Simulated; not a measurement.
# Ni2V4Se8, a composed functional: a self-consistent calculation at fixed positions

Program: an electronic-structure code (development build), plane waves with its own PAW datasets. The cell is a slab in vacuum. It was generated, and needn't be a real material.

## Input

Lengths are in Å, energies in eV and positions fractional. Keys for the starting density, mixing and convergence are left out.

```yaml
crystal:
  lattice:
    - [6.824758, 0.0, 0.0]
    - [2.80557, 5.481793, 0.0]
    - [0.0, 0.0, 22.63559643]
  atoms:
    - { symbol: Ni, position: [0.054962, 0.967116, 0.4280115], spin: 2.0 }
    - { symbol: Ni, position: [0.188643, 0.837908, 0.57598287], spin: 2.0 }
    - { symbol: V, position: [0.581498, 0.233209, 0.46702196], spin: 2.0 }
    - { symbol: V, position: [0.698894, 0.139286, 0.60962713], spin: 2.0 }
    - { symbol: V, position: [0.553131, 0.660212, 0.39927594], spin: 2.0 }
    - { symbol: V, position: [0.666821, 0.604633, 0.53419007], spin: 2.0 }
    - { symbol: Se, position: [0.375661, 0.962976, 0.48139121] }
    - { symbol: Se, position: [0.491374, 0.852853, 0.62448527] }
    - { symbol: Se, position: [0.739098, 0.980601, 0.37551474] }
    - { symbol: Se, position: [0.847057, 0.876732, 0.52595249] }
    - { symbol: Se, position: [0.282764, 0.503059, 0.41134955] }
    - { symbol: Se, position: [0.402746, 0.430517, 0.55754702] }
    - { symbol: Se, position: [0.84817, 0.371974, 0.45219739] }
    - { symbol: Se, position: [0.97515, 0.296106, 0.59126643] }
kpoints:
  mp_grid: { grid: [3, 4, 1], shift: [0.5, 0.0, 0.0] }
magnetization:
  spin_polarized: true
scf:
  occupations: { method: gaussian, width: 0.0286 }
hamiltonian:
  pseudopotentials: { kind: paw }
  xc:
    exchange: { pbe: { weight: 1.0, kappa: 0.585, mu: 0.2229 } }
    correlation: lda
efield:
  axis: 3
  dipole_correction: true
  amplitude: -0.23
basis:
  ecutwfc: 420
```

## Result

- Free energy: -67515.5943 eV per cell, -4822.5424 eV per atom (its zero depends on the PAW datasets)
- Energy extrapolated to zero smearing: -67515.5923 eV per cell
- Valence electrons: 216
- k-points at the start of the run: 7
- Spin: collinear

Electrons near each atom are the smooth valence density's integral over a sphere (radii in Å: Ni 1.38, V 1.40, Se 1.40). The spheres may overlap, only waves up to 11 Å⁻¹ are summed, and the values aren't ionic charges. The spin moments are the program's own, from other spheres that don't overlap.

| Atom | Electrons | Spin moment, μB |
|---|---|---|
| Ni 1 | 17.57 | 0.13 |
| Ni 2 | 17.62 | 0.04 |
| V 3 | 12.55 | -0.20 |
| V 4 | 12.13 | 1.48 |
| V 5 | 12.09 | -1.47 |
| V 6 | 12.48 | 1.02 |
| Se 7 | 15.17 | 0.03 |
| Se 8 | 15.04 | -0.03 |
| Se 9 | 14.99 | 0.04 |
| Se 10 | 15.25 | -0.03 |
| Se 11 | 15.13 | 0.04 |
| Se 12 | 15.35 | -0.03 |
| Se 13 | 15.45 | 0.01 |
| Se 14 | 15.07 | -0.07 |

Long-wave Fourier components of the smooth valence density, as its integral over the cell times exp(-iG·r), in electrons:

| h k l | d, Å | Re | Im |
|---|---|---|---|
| 0 0 1 | 22.636 | -188 | 3.00 |
| 0 0 2 | 11.318 | 117 | -4.20 |
| 0 0 3 | 7.545 | -34.5 | 2.93 |
| 1 0 0 | 6.075 | -17.5 | 15.8 |
| 1 0 1 | 5.868 | 17.8 | -15.6 |
| 1 0 -1 | 5.868 | 9.08 | -8.76 |
| 0 0 4 | 5.659 | -29.6 | 0.05 |
| 1 1 0 | 5.504 | 34.2 | -4.95 |
| 0 1 0 | 5.482 | 23.7 | 10.6 |
| 1 0 2 | 5.353 | -10.0 | 8.50 |
| 1 0 -2 | 5.353 | 1.30 | 0.16 |
| 1 1 1 | 5.348 | -17.8 | 2.28 |
| 1 1 -1 | 5.348 | -44.5 | 8.01 |
| 0 1 1 | 5.328 | -17.3 | -5.42 |

This state isn't known to be the ground state.
